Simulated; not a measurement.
# F2Ru3Ce, PBE: a self-consistent calculation at fixed positions

Program: an electronic-structure code (development build), plane waves with its own PAW datasets. The cell is a known structure type with other elements put in, at an estimated volume. It was generated, and needn't be a real material.

## Input

Lengths are in Å, energies in eV and positions fractional. Keys for the starting density, mixing and convergence are left out.

```yaml
crystal:
  lattice:
    - [2.946818, 5.104038, 0.0]
    - [-2.946818, 5.104038, 0.0]
    - [0.0, 0.0, 3.252442]
  atoms:
    - { symbol: F, position: [0.3333, 0.3334, 0.0] }
    - { symbol: F, position: [0.6666, 0.6667, 0.0] }
    - { symbol: Ru, position: [0.5, 0.5, 0.5] }
    - { symbol: Ru, position: [0.5, 0.0, 0.5] }
    - { symbol: Ru, position: [0.0, 0.5, 0.5] }
    - { symbol: Ce, position: [0.0, 0.0, 0.0] }
kpoints:
  mp_grid: { grid: [4, 4, 6], shift: [0.0, 0.0, 0.5] }
magnetization:
  spin_polarized: false
scf:
  occupations: { method: fermi_dirac, width: 0.0364 }
  lower_state_search: "off"
hamiltonian:
  pseudopotentials: { kind: paw }
  xc: pbe
basis:
  ecutwfc: 420
```

## Result

- Free energy: -25820.8666 eV per cell, -4303.4778 eV per atom (its zero depends on the PAW datasets)
- Energy extrapolated to zero smearing: -25820.8428 eV per cell
- Valence electrons: 74
- k-points at the start of the run: 21
- Spin: not polarised

Electrons near each atom are the smooth valence density's integral over a sphere (radii in Å: F 0.96, Ru 1.40, Ce 1.40). The spheres may overlap, only waves up to 11 Å⁻¹ are summed, and the values aren't ionic charges.

| Atom | Electrons |
|---|---|
| F 1 | 6.65 |
| F 2 | 6.65 |
| Ru 3 | 14.82 |
| Ru 4 | 14.82 |
| Ru 5 | 14.82 |
| Ce 6 | 9.30 |

Long-wave Fourier components of the smooth valence density, as its integral over the cell times exp(-iG·r), in electrons:

| h k l | d, Å | Re | Im |
|---|---|---|---|
| 0 1 0 | 5.104 | -11.3 | 0.00 |
| 1 0 0 | 5.104 | -11.3 | 0.00 |
| 1 1 0 | 5.104 | -11.3 | 0.00 |
| 0 0 1 | 3.252 | -14.9 | 0.00 |
| 1 -1 0 | 2.947 | 5.28 | 0.01 |
| 1 2 0 | 2.947 | 5.28 | 0.00 |
| 2 1 0 | 2.947 | 5.28 | 0.00 |
| 0 1 1 | 2.743 | 7.57 | 0.00 |
| 0 1 -1 | 2.743 | 7.57 | 0.00 |
| 1 0 1 | 2.743 | 7.57 | 0.00 |
| 1 0 -1 | 2.743 | 7.57 | 0.00 |
| 1 1 1 | 2.743 | 7.57 | 0.00 |
| 1 1 -1 | 2.743 | 7.57 | 0.00 |
| 0 2 0 | 2.552 | 22.7 | 0.00 |

This state isn't known to be the ground state.
